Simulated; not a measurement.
# Ir4C2, PBE: a self-consistent calculation at fixed positions

Program: an electronic-structure code (development build), plane waves with its own PAW datasets. The cell is a known structure type with other elements put in, at an estimated volume. It was generated, and needn't be a real material.

## Input

Lengths are in Å, energies in eV and positions fractional. Keys for the starting density, mixing and convergence are left out.

```yaml
crystal:
  lattice:
    - [3.093416, 0.0, 0.0]
    - [0.0, 4.748136, 0.0]
    - [0.0, 0.0, 4.667194]
  atoms:
    - { symbol: Ir, position: [0.0, 0.347, 0.258] }
    - { symbol: Ir, position: [0.5, 0.153, 0.758] }
    - { symbol: Ir, position: [0.0, 0.653, 0.742] }
    - { symbol: Ir, position: [0.5, 0.847, 0.242] }
    - { symbol: C, position: [0.0, 0.0, 0.0] }
    - { symbol: C, position: [0.5, 0.5, 0.5] }
kpoints:
  mp_grid: { grid: [6, 4, 4], shift: [0.5, 0.5, 0.0] }
magnetization:
  spin_polarized: false
scf:
  occupations: { method: fermi_dirac }
  lower_state_search: "off"
hamiltonian:
  pseudopotentials: { kind: paw }
  xc: pbe
total_charge: 2
basis:
  ecutwfc: 420
```

## Result

- Free energy: -48285.9466 eV per cell, -8047.6578 eV per atom (its zero depends on the PAW datasets)
- Energy extrapolated to zero smearing: -48285.8608 eV per cell
- Valence electrons: 74
- k-points at the start of the run: 18
- Spin: not polarised

Electrons near each atom are the smooth valence density's integral over a sphere (radii in Å: Ir 1.40, C 1.06). The spheres may overlap, only waves up to 11 Å⁻¹ are summed, and the values aren't ionic charges.

| Atom | Electrons |
|---|---|
| Ir 1 | 16.10 |
| Ir 2 | 16.10 |
| Ir 3 | 16.10 |
| Ir 4 | 16.10 |
| C 5 | 4.25 |
| C 6 | 4.25 |

Long-wave Fourier components of the smooth valence density, as its integral over the cell times exp(-iG·r), in electrons:

| h k l | d, Å | Re | Im |
|---|---|---|---|
| 0 1 1 | 3.329 | 6.16 | 0.00 |
| 0 1 -1 | 3.329 | 6.16 | 0.00 |
| 1 1 0 | 2.592 | -15.3 | 0.00 |
| 1 -1 0 | 2.592 | -15.3 | 0.00 |
| 1 0 1 | 2.579 | 2.08 | 0.00 |
| 1 0 -1 | 2.579 | 2.08 | 0.00 |
| 0 2 0 | 2.374 | -6.88 | 0.00 |
| 0 0 2 | 2.334 | -25.7 | 0.00 |
| 1 1 1 | 2.266 | -22.8 | 0.00 |
| 1 1 -1 | 2.266 | 22.8 | 0.00 |
| 1 -1 1 | 2.266 | 22.8 | 0.00 |
| 1 -1 -1 | 2.266 | -22.8 | 0.00 |
| 0 2 1 | 2.116 | 23.4 | 0.00 |
| 0 2 -1 | 2.116 | -23.4 | 0.00 |

This state isn't known to be the ground state.
